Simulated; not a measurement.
# Tb8, a composed functional: a self-consistent calculation at fixed positions

Program: an electronic-structure code (development build), plane waves with its own PAW datasets. The cell is strained, with displaced atoms. It was generated, and needn't be a real material.

## Input

Lengths are in Å, energies in eV and positions fractional. Keys for the starting density, mixing and convergence are left out.

```yaml
crystal:
  lattice:
    - [-2.275688, 2.06869, 5.900598]
    - [6.30578, -2.015767, 1.775463]
    - [2.141103, 6.285046, 1.895679]
  atoms:
    - { symbol: Tb, position: [0.98776, 0.007213, 0.994411] }
    - { symbol: Tb, position: [0.493767, 0.008544, 0.502736] }
    - { symbol: Tb, position: [0.738121, 0.491614, 0.267305] }
    - { symbol: Tb, position: [0.243116, 0.483651, 0.749802] }
    - { symbol: Tb, position: [0.119366, 0.23957, 0.388803] }
    - { symbol: Tb, position: [0.631606, 0.27615, 0.878941] }
    - { symbol: Tb, position: [0.381564, 0.755561, 0.1138] }
    - { symbol: Tb, position: [0.859936, 0.740463, 0.611236] }
kpoints:
  mp_grid: { grid: [3, 3, 3], shift: [0.5, 0.5, 0.5] }
magnetization:
  spin_polarized: false
scf:
  occupations: { method: fermi_dirac, width: 0.0104 }
hamiltonian:
  pseudopotentials: { kind: paw }
  xc: { exchange: r2scan, correlation: pbe }
basis:
  ecutwfc: 500
```

## Result

- Free energy: -79598.2724 eV per cell, -9949.7841 eV per atom (its zero depends on the PAW datasets)
- Energy extrapolated to zero smearing: -79598.2652 eV per cell
- Valence electrons: 152
- k-points at the start of the run: 14
- Spin: not polarised

Electrons near each atom are the smooth valence density's integral over a sphere (radii in Å: Tb 1.40). The spheres may overlap, only waves up to 11 Å⁻¹ are summed, and the values aren't ionic charges.

| Atom | Electrons |
|---|---|
| Tb 1 | 16.72 |
| Tb 2 | 16.72 |
| Tb 3 | 16.74 |
| Tb 4 | 16.74 |
| Tb 5 | 16.73 |
| Tb 6 | 16.74 |
| Tb 7 | 16.70 |
| Tb 8 | 16.75 |

Long-wave Fourier components of the smooth valence density, as its integral over the cell times exp(-iG·r), in electrons:

| h k l | d, Å | Re | Im |
|---|---|---|---|
| 0 1 0 | 6.633 | -2.02 | -4.09 |
| 0 0 1 | 6.160 | -2.69 | 1.53 |
| 1 0 0 | 5.866 | -1.28 | 3.01 |
| 1 0 1 | 5.698 | 0.20 | 0.86 |
| 1 -1 0 | 5.023 | 3.43 | -0.72 |
| 0 1 1 | 4.990 | 1.82 | -1.76 |
| 1 -1 1 | 4.459 | -3.15 | 5.60 |
| 1 1 1 | 4.198 | 6.52 | -1.82 |
| 0 1 -1 | 4.152 | -1.29 | 3.14 |
| 1 1 0 | 3.955 | 0.39 | -4.88 |
| 1 0 -1 | 3.535 | -2.48 | -1.64 |
| 1 -1 -1 | 3.499 | -0.06 | 2.43 |
| 1 0 2 | 3.425 | -0.93 | 3.16 |
| 0 2 0 | 3.317 | 0.43 | 3.11 |

This state isn't known to be the ground state.
